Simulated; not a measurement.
# I4Te4, PBE with spin-orbit coupling: a self-consistent calculation at fixed positions

Program: an electronic-structure code (development build), plane waves with its own PAW datasets. The cell matches entry 1527659 of the Crystallography Open Database, at 1.000 times its volume per atom.

## Input

Lengths are in Å, energies in eV and positions fractional. Keys for the starting density, mixing and convergence are left out.

```yaml
crystal:
  lattice:
    - [7.69044699, 2.09071373, 0.0]
    - [7.69044699, -2.09071373, 0.0]
    - [7.4011566, 0.0, -9.4424371]
  atoms:
    - { symbol: I, position: [0.65374, 0.65374, 0.81749] }
    - { symbol: I, position: [0.34626, 0.34626, 0.18251] }
    - { symbol: Te, position: [0.92917, 0.92917, 0.83183] }
    - { symbol: Te, position: [0.07083, 0.07083, 0.16817] }
    - { symbol: I, position: [0.11073, 0.11073, 0.55161] }
    - { symbol: I, position: [0.88927, 0.88927, 0.44839] }
    - { symbol: Te, position: [0.30659, 0.30659, 0.81408] }
    - { symbol: Te, position: [0.69341, 0.69341, 0.18592] }
kpoints:
  mp_grid: { grid: [5, 5, 2], shift: [0.5, 0.5, 0.0] }
magnetization:
  noncollinear: true
  spin_orbit: true
scf:
  occupations: { method: fermi_dirac }
hamiltonian:
  pseudopotentials: { kind: paw_fr }
  xc: pbe
basis:
  ecutwfc: 420
```

## Result

- Free energy: -57995.0201 eV per cell, -7249.3775 eV per atom (its zero depends on the PAW datasets)
- Energy extrapolated to zero smearing: -57995.0136 eV per cell
- Valence electrons: 132
- k-points at the start of the run: 18
- Spin: spinor wavefunctions, with every site's spin moment under 0.01 μB

Electrons near each atom are the smooth valence density's integral over a sphere (radii in Å: I 1.40, Te 1.40). The spheres may overlap, only waves up to 11 Å⁻¹ are summed, and the values aren't ionic charges.

| Atom | Electrons |
|---|---|
| I 1 | 15.04 |
| I 2 | 15.04 |
| Te 3 | 13.98 |
| Te 4 | 13.98 |
| I 5 | 15.04 |
| I 6 | 15.04 |
| Te 7 | 13.95 |
| Te 8 | 13.95 |

Long-wave Fourier components of the smooth valence density, as its integral over the cell times exp(-iG·r), in electrons:

| h k l | d, Å | Re | Im |
|---|---|---|---|
| 0 0 1 | 9.442 | 9.19 | 0.00 |
| 1 1 1 | 7.687 | -10.1 | 0.00 |
| 1 1 0 | 6.053 | -8.68 | 0.00 |
| 1 1 2 | 5.874 | -11.1 | 0.00 |
| 0 0 2 | 4.721 | -26.2 | 0.00 |
| 1 1 -1 | 4.079 | -7.42 | 0.00 |
| 1 1 3 | 3.969 | 26.7 | 0.00 |
| 0 1 0 | 3.952 | 17.3 | 0.00 |
| 1 0 0 | 3.952 | 17.3 | 0.00 |
| 0 1 1 | 3.939 | -18.8 | 0.00 |
| 1 0 1 | 3.939 | -18.8 | 0.00 |
| 2 2 2 | 3.843 | -25.6 | 0.00 |
| 2 2 1 | 3.599 | 2.30 | 0.00 |
| 2 2 3 | 3.522 | 34.1 | 0.00 |

This state isn't known to be the ground state.
